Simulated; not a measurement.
# Nb2P2S2Na2PtC2O6, PBE: a self-consistent calculation at fixed positions

Program: an electronic-structure code (development build), plane waves with its own PAW datasets. The cell is a stack of two films. It was generated, and needn't be a real material.

## Input

Lengths are in Å, energies in eV and positions fractional. Keys for the starting density, mixing and convergence are left out.

```yaml
crystal:
  lattice:
    - [4.873914, -0.015515, -0.024409]
    - [-2.417817, -6.078519, 0.014216]
    - [-0.040633, -0.002714, 8.161474]
  atoms:
    - { symbol: Nb, position: [0.961864, 0.514471, 0.206528] }
    - { symbol: Nb, position: [0.706062, 0.070742, 0.314631] }
    - { symbol: P, position: [0.524558, 0.234806, 0.064379] }
    - { symbol: P, position: [0.04751, 0.205061, 0.055997] }
    - { symbol: S, position: [0.533838, 0.678873, 0.181752] }
    - { symbol: S, position: [0.106962, 0.888447, 0.348951] }
    - { symbol: Na, position: [0.980721, 0.246795, 0.791601] }
    - { symbol: Na, position: [0.42983, 0.129186, 0.592026] }
    - { symbol: Pt, position: [0.705401, 0.669605, 0.693597] }
    - { symbol: C, position: [0.134415, 0.52606, 0.49311] }
    - { symbol: C, position: [0.27431, 0.823617, 0.885919] }
    - { symbol: O, position: [0.619711, 0.383438, 0.842725] }
    - { symbol: O, position: [0.288001, 0.478204, 0.591009] }
    - { symbol: O, position: [0.874039, 0.515895, 0.513158] }
    - { symbol: O, position: [0.774823, 0.984218, 0.527334] }
    - { symbol: O, position: [0.138266, 0.87581, 0.787048] }
    - { symbol: O, position: [0.535411, 0.866448, 0.853232] }
kpoints:
  mp_grid: { grid: [4, 3, 3], shift: [0.5, 0.5, 0.5] }
magnetization:
  spin_polarized: false
scf:
  occupations: { method: fermi_dirac }
  lower_state_search: "off"
hamiltonian:
  pseudopotentials: { kind: paw }
  xc: pbe
basis:
  ecutwfc: 420
```

## Result

- Free energy: -31813.8822 eV per cell, -1871.4048 eV per atom (its zero depends on the PAW datasets)
- Energy extrapolated to zero smearing: -31813.7467 eV per cell
- Valence electrons: 128
- k-points at the start of the run: 18
- Spin: not polarised

Electrons near each atom are the smooth valence density's integral over a sphere (radii in Å: Nb 1.40, P 1.39, S 1.32, Na 1.40, Pt 1.40, C 1.06, O 0.95). The spheres may overlap, only waves up to 11 Å⁻¹ are summed, and the values aren't ionic charges.

| Atom | Electrons |
|---|---|
| Nb 1 | 11.29 |
| Nb 2 | 11.54 |
| P 3 | 4.67 |
| P 4 | 4.70 |
| S 5 | 5.25 |
| S 6 | 5.34 |
| Na 7 | 8.60 |
| Na 8 | 8.44 |
| Pt 9 | 16.82 |
| C 10 | 5.55 |
| C 11 | 5.80 |
| O 12 | 5.54 |
| O 13 | 6.06 |
| O 14 | 5.96 |
| O 15 | 5.65 |
| O 16 | 6.11 |
| O 17 | 5.99 |

Long-wave Fourier components of the smooth valence density, as its integral over the cell times exp(-iG·r), in electrons:

| h k l | d, Å | Re | Im |
|---|---|---|---|
| 0 0 1 | 8.161 | -14.0 | 15.7 |
| 0 1 0 | 6.086 | -3.49 | 4.33 |
| 0 1 1 | 4.880 | -6.59 | -5.41 |
| 0 1 -1 | 4.877 | 5.87 | -1.73 |
| 1 0 0 | 4.534 | 1.70 | 19.9 |
| 1 -1 0 | 4.515 | -7.81 | 1.20 |
| 0 0 2 | 4.081 | -19.7 | -5.39 |
| 1 0 -1 | 3.979 | -1.17 | 3.72 |
| 1 -1 -1 | 3.966 | -7.74 | -17.5 |
| 1 0 1 | 3.949 | -0.62 | -14.9 |
| 1 -1 1 | 3.935 | 3.22 | 17.7 |
| 0 1 2 | 3.390 | 3.09 | 7.51 |
| 0 1 -2 | 3.388 | 1.04 | -25.3 |
| 1 1 0 | 3.128 | -12.2 | -5.41 |

This state isn't known to be the ground state.
